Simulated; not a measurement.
# Au4Sc4, r2SCAN: a self-consistent calculation at fixed positions

Program: an electronic-structure code (development build), plane waves with its own PAW datasets. The cell is disordered. It was generated, and needn't be a real material.

## Input

Lengths are in Å, energies in eV and positions fractional. Keys for the starting density, mixing and convergence are left out.

```yaml
crystal:
  lattice:
    - [4.820906, 0.782003, 0.782982]
    - [0.61395, 5.792319, 0.734127]
    - [0.281228, -0.143092, 5.864926]
  atoms:
    - { symbol: Au, position: [0.658925, 0.102767, 0.463825] }
    - { symbol: Au, position: [0.761692, 0.501986, 0.358495] }
    - { symbol: Au, position: [0.376607, 0.402512, 0.194441] }
    - { symbol: Au, position: [0.956737, 0.712236, 0.611755] }
    - { symbol: Sc, position: [0.423424, 0.678421, 0.794985] }
    - { symbol: Sc, position: [0.240185, 0.98156, 0.30164] }
    - { symbol: Sc, position: [0.214321, 0.212038, 0.832173] }
    - { symbol: Sc, position: [0.838531, 0.872263, 0.051545] }
kpoints:
  mp_grid: { grid: [4, 3, 3], shift: [0.5, 0.5, 0.0] }
magnetization:
  spin_polarized: false
scf:
  occupations: { method: fermi_dirac }
  lower_state_search: "off"
hamiltonian:
  pseudopotentials: { kind: paw }
  xc: r2scan
basis:
  ecutwfc: 500
```

## Result

- Free energy: -61217.8454 eV per cell, -7652.2307 eV per atom (its zero depends on the PAW datasets)
- Energy extrapolated to zero smearing: -61217.7370 eV per cell
- Valence electrons: 120
- k-points at the start of the run: 18
- Spin: not polarised

Electrons near each atom are the smooth valence density's integral over a sphere (radii in Å: Au 1.40, Sc 1.40). The spheres may overlap, only waves up to 11 Å⁻¹ are summed, and the values aren't ionic charges.

| Atom | Electrons |
|---|---|
| Au 1 | 18.28 |
| Au 2 | 18.18 |
| Au 3 | 18.11 |
| Au 4 | 18.23 |
| Sc 5 | 9.62 |
| Sc 6 | 9.68 |
| Sc 7 | 9.47 |
| Sc 8 | 9.61 |

Long-wave Fourier components of the smooth valence density, as its integral over the cell times exp(-iG·r), in electrons:

| h k l | d, Å | Re | Im |
|---|---|---|---|
| 0 0 1 | 5.745 | -20.5 | -16.3 |
| 0 1 0 | 5.632 | -7.06 | 3.86 |
| 1 0 0 | 4.675 | -4.03 | 8.21 |
| 1 1 0 | 4.178 | -5.96 | 18.8 |
| 0 1 1 | 4.133 | -17.3 | 4.94 |
| 1 0 1 | 3.994 | 2.18 | -10.6 |
| 0 1 -1 | 3.919 | 15.1 | -8.62 |
| 1 1 1 | 3.755 | 1.83 | -9.74 |
| 1 0 -1 | 3.344 | -9.96 | -32.2 |
| 1 -1 0 | 3.206 | 12.7 | -17.3 |
| 1 1 -1 | 3.097 | 2.01 | 3.19 |
| 1 -1 1 | 2.917 | 13.2 | 13.4 |
| 0 0 2 | 2.873 | -7.04 | 5.93 |
| 0 2 0 | 2.816 | 4.82 | -5.55 |

This state isn't known to be the ground state.
